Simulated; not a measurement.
# Al16N15, r2SCAN: a self-consistent calculation at fixed positions

Program: an electronic-structure code (development build), plane waves with its own PAW datasets. The cell is a crystal's, with a point defect. It was generated, and needn't be a real material.

## Input

Lengths are in Å, energies in eV and positions fractional. Keys for the starting density, mixing and convergence are left out.

```yaml
crystal:
  lattice:
    - [6.17429384, 0.0, 0.0]
    - [-3.08714692, 5.34709531, 0.0]
    - [0.0, 0.0, 9.97148455]
  atoms:
    - { symbol: Al, position: [0.166666667, 0.833333333, 0.0] }
    - { symbol: Al, position: [0.166666667, 0.833333333, 0.5] }
    - { symbol: Al, position: [0.166666667, 0.333333333, 0.0], spin: 0.25 }
    - { symbol: Al, position: [0.166666667, 0.333333333, 0.5] }
    - { symbol: Al, position: [0.666666667, 0.833333333, 0.0], spin: 0.25 }
    - { symbol: Al, position: [0.666666667, 0.833333333, 0.5] }
    - { symbol: Al, position: [0.666666667, 0.333333333, 0.0], spin: 0.25 }
    - { symbol: Al, position: [0.666666667, 0.333333333, 0.5] }
    - { symbol: Al, position: [0.333333333, 0.666666667, 0.25] }
    - { symbol: Al, position: [0.333333333, 0.666666667, 0.75] }
    - { symbol: Al, position: [0.333333333, 0.166666667, 0.25] }
    - { symbol: Al, position: [0.333333333, 0.166666667, 0.75] }
    - { symbol: Al, position: [0.833333333, 0.666666667, 0.25] }
    - { symbol: Al, position: [0.833333333, 0.666666667, 0.75] }
    - { symbol: Al, position: [0.833333333, 0.166666667, 0.25] }
    - { symbol: Al, position: [0.833333333, 0.166666667, 0.75], spin: 0.25 }
    - { symbol: "N", position: [0.166666667, 0.833333333, 0.1895] }
    - { symbol: "N", position: [0.166666667, 0.833333333, 0.6895] }
    - { symbol: "N", position: [0.166666667, 0.333333333, 0.1895] }
    - { symbol: "N", position: [0.166666667, 0.333333333, 0.6895] }
    - { symbol: "N", position: [0.666666667, 0.833333333, 0.1895] }
    - { symbol: "N", position: [0.666666667, 0.833333333, 0.6895] }
    - { symbol: "N", position: [0.666666667, 0.333333333, 0.1895] }
    - { symbol: "N", position: [0.666666667, 0.333333333, 0.6895] }
    - { symbol: "N", position: [0.333333333, 0.666666667, 0.4395] }
    - { symbol: "N", position: [0.333333333, 0.666666667, 0.9395] }
    - { symbol: "N", position: [0.333333333, 0.166666667, 0.4395] }
    - { symbol: "N", position: [0.333333333, 0.166666667, 0.9395] }
    - { symbol: "N", position: [0.833333333, 0.666666667, 0.4395] }
    - { symbol: "N", position: [0.833333333, 0.666666667, 0.9395] }
    - { symbol: "N", position: [0.833333333, 0.166666667, 0.4395] }
kpoints:
  mp_grid: { grid: [4, 4, 2], shift: [0.0, 0.0, 0.0] }
magnetization:
  spin_polarized: true
scf:
  occupations: { method: fermi_dirac, width: 0.0424 }
hamiltonian:
  pseudopotentials: { kind: paw }
  xc: r2scan
basis:
  ecutwfc: 500
total_charge: 2
```

## Result

- Free energy: -14481.6871 eV per cell, -467.1512 eV per atom (its zero depends on the PAW datasets)
- Energy extrapolated to zero smearing: -14481.6684 eV per cell
- Valence electrons: 121
- k-points at the start of the run: 8
- Spin: collinear
- Total spin moment of the cell: about 0.7 μB

Electrons near each atom are the smooth valence density's integral over a sphere (radii in Å: Al 1.40, N 1.02). The spheres may overlap, only waves up to 11 Å⁻¹ are summed, and the values aren't ionic charges. The spin moments are the program's own, from other spheres that don't overlap.

| Atom | Electrons | Spin moment, μB |
|---|---|---|
| Al 1 | 3.46 | 0.00 |
| Al 2 | 3.44 | 0.00 |
| Al 3 | 2.98 | 0.01 |
| Al 4 | 3.44 | 0.00 |
| Al 5 | 2.98 | 0.01 |
| Al 6 | 3.44 | 0.00 |
| Al 7 | 2.98 | 0.01 |
| Al 8 | 3.44 | 0.00 |
| Al 9 | 3.44 | 0.00 |
| Al 10 | 3.46 | 0.00 |
| Al 11 | 3.44 | 0.00 |
| Al 12 | 3.46 | 0.00 |
| Al 13 | 3.44 | 0.00 |
| Al 14 | 3.46 | 0.00 |
| Al 15 | 3.46 | 0.00 |
| Al 16 | 3.01 | 0.00 |
| N 17 | 5.20 | 0.01 |
| N 18 | 5.20 | 0.01 |
| N 19 | 5.19 | 0.03 |
| N 20 | 5.19 | 0.03 |
| N 21 | 5.19 | 0.03 |
| N 22 | 5.19 | 0.03 |
| N 23 | 5.19 | 0.03 |
| N 24 | 5.19 | 0.03 |
| N 25 | 5.19 | 0.03 |
| N 26 | 5.19 | 0.02 |
| N 27 | 5.19 | 0.03 |
| N 28 | 5.19 | 0.02 |
| N 29 | 5.19 | 0.03 |
| N 30 | 5.19 | 0.02 |
| N 31 | 5.19 | 0.02 |

Long-wave Fourier components of the smooth valence density, as its integral over the cell times exp(-iG·r), in electrons:

| h k l | d, Å | Re | Im |
|---|---|---|---|
| 0 0 1 | 9.972 | -4.67 | -1.87 |
| 1 0 0 | 5.347 | -2.29 | -4.11 |
| 1 -1 0 | 5.347 | 2.29 | -4.11 |
| 0 1 0 | 5.347 | -2.29 | 4.11 |
| 0 0 2 | 4.986 | -3.43 | -3.24 |
| 1 0 1 | 4.712 | -0.65 | -4.53 |
| 1 0 -1 | 4.712 | -3.60 | -2.82 |
| 1 -1 1 | 4.712 | 3.60 | -2.82 |
| 1 -1 -1 | 4.712 | 0.65 | -4.53 |
| 0 1 1 | 4.712 | -3.60 | 2.82 |
| 0 1 -1 | 4.712 | -0.65 | 4.53 |
| 1 0 2 | 3.647 | 0.92 | -4.00 |
| 1 0 -2 | 3.647 | -3.94 | -1.10 |
| 1 -1 2 | 3.647 | 3.94 | -1.10 |

This state isn't known to be the ground state.
